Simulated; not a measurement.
# Fe4C4O12, PBE +U: a self-consistent calculation at fixed positions

Program: an electronic-structure code (development build), plane waves with its own PAW datasets. The cell matches entry 9015962 of the Crystallography Open Database, at 0.979 times its volume per atom.

## Input

Lengths are in Å, energies in eV and positions fractional. Keys for the starting density, mixing and convergence are left out.

```yaml
crystal:
  lattice:
    - [2.16691589, 1.25107118, 4.19082726]
    - [-4.33383179, 2.50214235, 8.38165451]
    - [0.0, -2.50214235, 4.19082726]
  atoms:
    - { symbol: Fe, position: [0.0, 0.0, 0.0] }
    - { symbol: Fe, position: [0.0, 0.5, 0.0] }
    - { symbol: Fe, position: [0.5, 0.25, 0.5] }
    - { symbol: Fe, position: [0.5, 0.75, 0.5] }
    - { symbol: C, position: [0.25, 0.125, 0.25] }
    - { symbol: C, position: [0.25, 0.625, 0.25] }
    - { symbol: C, position: [0.75, 0.375, 0.75] }
    - { symbol: C, position: [0.75, 0.875, 0.75] }
    - { symbol: O, position: [0.5383, 0.48085, 0.25] }
    - { symbol: O, position: [0.5383, 0.98085, 0.25] }
    - { symbol: O, position: [0.25, 0.26915, 0.9617] }
    - { symbol: O, position: [0.25, 0.76915, 0.9617] }
    - { symbol: O, position: [0.9617, 0.125, 0.5383] }
    - { symbol: O, position: [0.9617, 0.625, 0.5383] }
    - { symbol: O, position: [0.4617, 0.01915, 0.75] }
    - { symbol: O, position: [0.4617, 0.51915, 0.75] }
    - { symbol: O, position: [0.75, 0.23085, 0.0383] }
    - { symbol: O, position: [0.75, 0.73085, 0.0383] }
    - { symbol: O, position: [0.0383, 0.375, 0.4617] }
    - { symbol: O, position: [0.0383, 0.875, 0.4617] }
kpoints:
  mp_grid: { grid: [5, 3, 5], shift: [0.5, 0.5, 0.5] }
magnetization:
  spin_polarized: true
scf:
  occupations: { method: fermi_dirac }
hamiltonian:
  pseudopotentials: { kind: paw }
  xc: pbe
  hubbard:
    projectors: all-electron-ortho-atomic
    sites: [{ species: Fe, l: d, u_eff: 1.72 }]
basis:
  ecutwfc: 420
```

## Result

- Free energy: -25717.7816 eV per cell, -1285.8891 eV per atom (its zero depends on the PAW datasets)
- Energy extrapolated to zero smearing: -25717.7813 eV per cell
- Valence electrons: 152
- k-points at the start of the run: 24
- Spin: collinear, with every site's spin moment under 0.01 μB

Electrons near each atom are the smooth valence density's integral over a sphere (radii in Å: Fe 1.40, C 1.06, O 0.95). The spheres may overlap, only waves up to 11 Å⁻¹ are summed, and the values aren't ionic charges.

| Atom | Electrons |
|---|---|
| Fe 1 | 17.58 |
| Fe 2 | 17.58 |
| Fe 3 | 17.58 |
| Fe 4 | 17.58 |
| C 5 | 6.48 |
| C 6 | 6.48 |
| C 7 | 6.48 |
| C 8 | 6.48 |
| O 9 | 6.17 |
| O 10 | 6.17 |
| O 11 | 6.17 |
| O 12 | 6.17 |
| O 13 | 6.17 |
| O 14 | 6.17 |
| O 15 | 6.17 |
| O 16 | 6.17 |
| O 17 | 6.17 |
| O 18 | 6.17 |
| O 19 | 6.17 |
| O 20 | 6.17 |

Long-wave Fourier components of the smooth valence density, as its integral over the cell times exp(-iG·r), in electrons:

| h k l | d, Å | Re | Im |
|---|---|---|---|
| 1 2 0 | 3.223 | 29.1 | 0.00 |
| 0 2 1 | 3.223 | 29.1 | 0.00 |
| 1 0 1 | 3.223 | 29.1 | 0.00 |
| 2 2 1 | 2.410 | 53.8 | 0.00 |
| 1 2 2 | 2.410 | 53.8 | 0.00 |
| 1 4 1 | 2.410 | 53.8 | 0.00 |
| 1 0 -1 | 2.167 | 23.3 | 0.00 |
| 0 2 -1 | 2.167 | 23.3 | 0.00 |
| 1 -2 0 | 2.167 | 23.3 | 0.00 |
| 2 4 2 | 2.095 | -8.40 | 0.00 |
| 2 2 0 | 1.925 | 27.8 | 0.00 |
| 0 2 2 | 1.925 | -27.8 | 0.00 |
| 2 0 1 | 1.925 | -27.8 | 0.00 |
| 1 0 2 | 1.925 | 27.8 | 0.00 |

This state isn't known to be the ground state.
